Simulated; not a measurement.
# PI4, r2SCAN: a self-consistent calculation at fixed positions

Program: an electronic-structure code (development build), plane waves with its own PAW datasets. The cell is a crystal's, with a point defect. It was generated, and needn't be a real material.

## Input

Lengths are in Å, energies in eV and positions fractional. Keys for the starting density, mixing and convergence are left out.

```yaml
crystal:
  lattice:
    - [4.544819, -0.019446, 0.06093]
    - [0.995643, 7.00693, 0.00295]
    - [2.173379, 0.883257, 7.256441]
  atoms:
    - { symbol: P, position: [0.370927, 0.846675, 0.02847] }
    - { symbol: I, position: [0.448179, 0.223234, 0.625585] }
    - { symbol: I, position: [0.569709, 0.749639, 0.360043] }
    - { symbol: I, position: [0.217905, 0.311529, 0.157063] }
    - { symbol: I, position: [0.821339, 0.696028, 0.79058] }
kpoints:
  mp_grid: { grid: [4, 3, 3], shift: [0.0, 0.0, 0.5] }
magnetization:
  spin_polarized: false
scf:
  occupations: { method: fermi_dirac, width: 0.0677 }
hamiltonian:
  pseudopotentials: { kind: paw }
  xc: r2scan
basis:
  ecutwfc: 500
```

## Result

- Free energy: -30868.8279 eV per cell, -6173.7656 eV per atom (its zero depends on the PAW datasets)
- Energy extrapolated to zero smearing: -30868.7835 eV per cell
- Valence electrons: 73
- k-points at the start of the run: 19
- Spin: not polarised

Electrons near each atom are the smooth valence density's integral over a sphere (radii in Å: P 1.39, I 1.40). The spheres may overlap, only waves up to 11 Å⁻¹ are summed, and the values aren't ionic charges.

| Atom | Electrons |
|---|---|
| P 1 | 3.80 |
| I 2 | 14.91 |
| I 3 | 14.93 |
| I 4 | 14.90 |
| I 5 | 14.98 |

Long-wave Fourier components of the smooth valence density, as its integral over the cell times exp(-iG·r), in electrons:

| h k l | d, Å | Re | Im |
|---|---|---|---|
| 0 0 1 | 7.228 | -4.30 | 0.33 |
| 0 1 0 | 6.960 | -5.97 | 3.49 |
| 0 1 1 | 5.348 | -6.39 | 1.04 |
| 0 1 -1 | 4.735 | -1.50 | -1.66 |
| 1 0 0 | 4.320 | -17.6 | -1.69 |
| 1 0 1 | 4.277 | 2.06 | -2.66 |
| 1 1 1 | 3.949 | -17.9 | -3.30 |
| 1 1 0 | 3.839 | -34.0 | 0.80 |
| 0 0 2 | 3.614 | -14.9 | -6.01 |
| 1 -1 0 | 3.522 | 22.1 | -2.36 |
| 0 2 0 | 3.480 | -39.5 | -0.95 |
| 1 -1 1 | 3.400 | 29.2 | 0.86 |
| 0 1 2 | 3.379 | -30.0 | -5.82 |
| 1 0 -1 | 3.319 | 27.3 | -8.47 |

This state isn't known to be the ground state.
